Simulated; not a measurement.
# AgO2Fe, a composed functional: a self-consistent calculation at fixed positions

Program: an electronic-structure code (development build), plane waves with its own PAW datasets. The cell matches entry 4331398 of the Crystallography Open Database, at 0.963 times its volume per atom.

## Input

Lengths are in Å, energies in eV and positions fractional. Keys for the starting density, mixing and convergence are left out.

```yaml
crystal:
  lattice:
    - [1.50041155, 0.86626044, 6.11862409]
    - [-1.50041155, 0.86626044, 6.11862409]
    - [0.0, -1.73253076, 6.11862409]
  atoms:
    - { symbol: Ag, position: [0.0, 0.0, 0.0] }
    - { symbol: O, position: [0.1112, 0.1112, 0.1112] }
    - { symbol: O, position: [0.8888, 0.8888, 0.8888] }
    - { symbol: Fe, position: [0.5, 0.5, 0.5], spin: 4.0 }
kpoints:
  mp_grid: { grid: [7, 7, 7], shift: [0, 0, 0] }
magnetization:
  spin_polarized: true
scf:
  occupations: { method: fermi_dirac }
hamiltonian:
  pseudopotentials: { kind: paw }
  xc:
    exchange: hjs_pbesol
    correlation: pbesol
    exx: { coeff: 0.231, omega: 0.222 }
basis:
  ecutwfc: 420
```

## Result

- Free energy: -13122.6016 eV per cell, -3280.6504 eV per atom (its zero depends on the PAW datasets)
- Energy extrapolated to zero smearing: -13122.6016 eV per cell
- Valence electrons: 47
- k-points at the start of the run: 44
- Spin: collinear
- Total spin moment of the cell: about 5.0 μB

Electrons near each atom are the smooth valence density's integral over a sphere (radii in Å: Ag 1.40, O 0.95, Fe 1.40). The spheres may overlap, only waves up to 11 Å⁻¹ are summed, and the values aren't ionic charges. The spin moments are the program's own, from other spheres that don't overlap.

| Atom | Electrons | Spin moment, μB |
|---|---|---|
| Ag 1 | 18.23 | 0.03 |
| O 2 | 5.77 | 0.30 |
| O 3 | 5.77 | 0.30 |
| Fe 4 | 15.88 | 4.01 |

Long-wave Fourier components of the smooth valence density, as its integral over the cell times exp(-iG·r), in electrons:

| h k l | d, Å | Re | Im |
|---|---|---|---|
| 1 1 1 | 6.119 | -3.00 | 0.00 |
| 2 2 2 | 3.059 | 19.6 | 0.00 |
| 0 0 1 | 2.573 | 7.10 | 0.00 |
| 0 1 0 | 2.573 | 7.10 | 0.00 |
| 1 0 0 | 2.573 | 7.10 | 0.00 |
| 1 0 1 | 2.501 | 22.1 | 0.00 |
| 0 1 1 | 2.501 | 22.1 | 0.00 |
| 1 1 0 | 2.501 | 22.1 | 0.00 |
| 2 1 1 | 2.261 | 12.4 | 0.00 |
| 1 1 2 | 2.261 | 12.4 | 0.00 |
| 1 2 1 | 2.261 | 12.4 | 0.00 |
| 2 1 2 | 2.121 | -5.84 | 0.00 |
| 2 2 1 | 2.121 | -5.84 | 0.00 |
| 1 2 2 | 2.121 | -5.84 | 0.00 |

This state isn't known to be the ground state.
